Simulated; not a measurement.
# F8Cs2As2, r2SCAN: a self-consistent calculation at fixed positions

Program: an electronic-structure code (development build), plane waves with its own PAW datasets. The cell is strained, with displaced atoms. It was generated, and needn't be a real material.

## Input

Lengths are in Å, energies in eV and positions fractional. Keys for the starting density, mixing and convergence are left out.

```yaml
crystal:
  lattice:
    - [6.680926, -0.089909, -0.06498]
    - [-0.066408, 4.799875, 0.090698]
    - [-3.288371, 0.189863, 7.914078]
  atoms:
    - { symbol: F, position: [0.540891, 0.936683, 0.696099] }
    - { symbol: F, position: [0.430732, 0.456927, 0.28705] }
    - { symbol: Cs, position: [0.130799, 0.771548, 0.797922] }
    - { symbol: Cs, position: [0.894768, 0.29483, 0.230109] }
    - { symbol: F, position: [0.516388, 0.345905, 0.890845] }
    - { symbol: F, position: [0.525255, 0.878543, 0.144357] }
    - { symbol: As, position: [0.532095, 0.266108, 0.687745] }
    - { symbol: As, position: [0.458276, 0.81822, 0.278879] }
    - { symbol: F, position: [0.878429, 0.311558, 0.846962] }
    - { symbol: F, position: [0.155374, 0.752781, 0.192873] }
    - { symbol: F, position: [0.21155, 0.273693, 0.558813] }
    - { symbol: F, position: [0.760683, 0.821387, 0.413838] }
kpoints:
  mp_grid: { grid: [3, 4, 3], shift: [0.5, 0.5, 0.0] }
magnetization:
  spin_polarized: false
scf:
  occupations: { method: gaussian, width: 0.0307 }
  lower_state_search: "off"
hamiltonian:
  pseudopotentials: { kind: paw }
  xc: r2scan
basis:
  ecutwfc: 500
```

## Result

- Free energy: -27581.7870 eV per cell, -2298.4822 eV per atom (its zero depends on the PAW datasets)
- Energy extrapolated to zero smearing: -27581.7870 eV per cell
- Valence electrons: 104
- k-points at the start of the run: 18
- Spin: not polarised

Electrons near each atom are the smooth valence density's integral over a sphere (radii in Å: F 0.96, Cs 1.40, As 1.40). The spheres may overlap, only waves up to 11 Å⁻¹ are summed, and the values aren't ionic charges.

| Atom | Electrons |
|---|---|
| F 1 | 6.91 |
| F 2 | 6.80 |
| Cs 3 | 6.68 |
| Cs 4 | 6.70 |
| F 5 | 6.73 |
| F 6 | 7.28 |
| As 7 | 15.35 |
| As 8 | 17.43 |
| F 9 | 6.69 |
| F 10 | 6.77 |
| F 11 | 6.70 |
| F 12 | 6.76 |

Long-wave Fourier components of the smooth valence density, as its integral over the cell times exp(-iG·r), in electrons:

| h k l | d, Å | Re | Im |
|---|---|---|---|
| 0 0 1 | 7.878 | -5.02 | -4.29 |
| 1 0 -1 | 6.155 | 10.2 | -0.33 |
| 1 0 0 | 6.144 | -30.5 | -1.65 |
| 0 1 0 | 4.796 | 3.16 | -1.19 |
| 0 1 1 | 4.166 | 26.5 | -1.09 |
| 1 0 -2 | 4.133 | 28.0 | -4.02 |
| 1 0 1 | 4.124 | -0.64 | 2.59 |
| 0 1 -1 | 4.031 | -33.8 | 3.67 |
| 0 0 2 | 3.939 | -36.5 | -0.15 |
| 1 -1 -1 | 3.858 | -38.7 | -5.18 |
| 1 -1 0 | 3.800 | -13.4 | 4.27 |
| 1 1 0 | 3.761 | 0.34 | 2.33 |
| 1 1 -1 | 3.712 | 32.5 | -5.75 |
| 2 0 -1 | 3.340 | -4.82 | -1.36 |

This state isn't known to be the ground state.
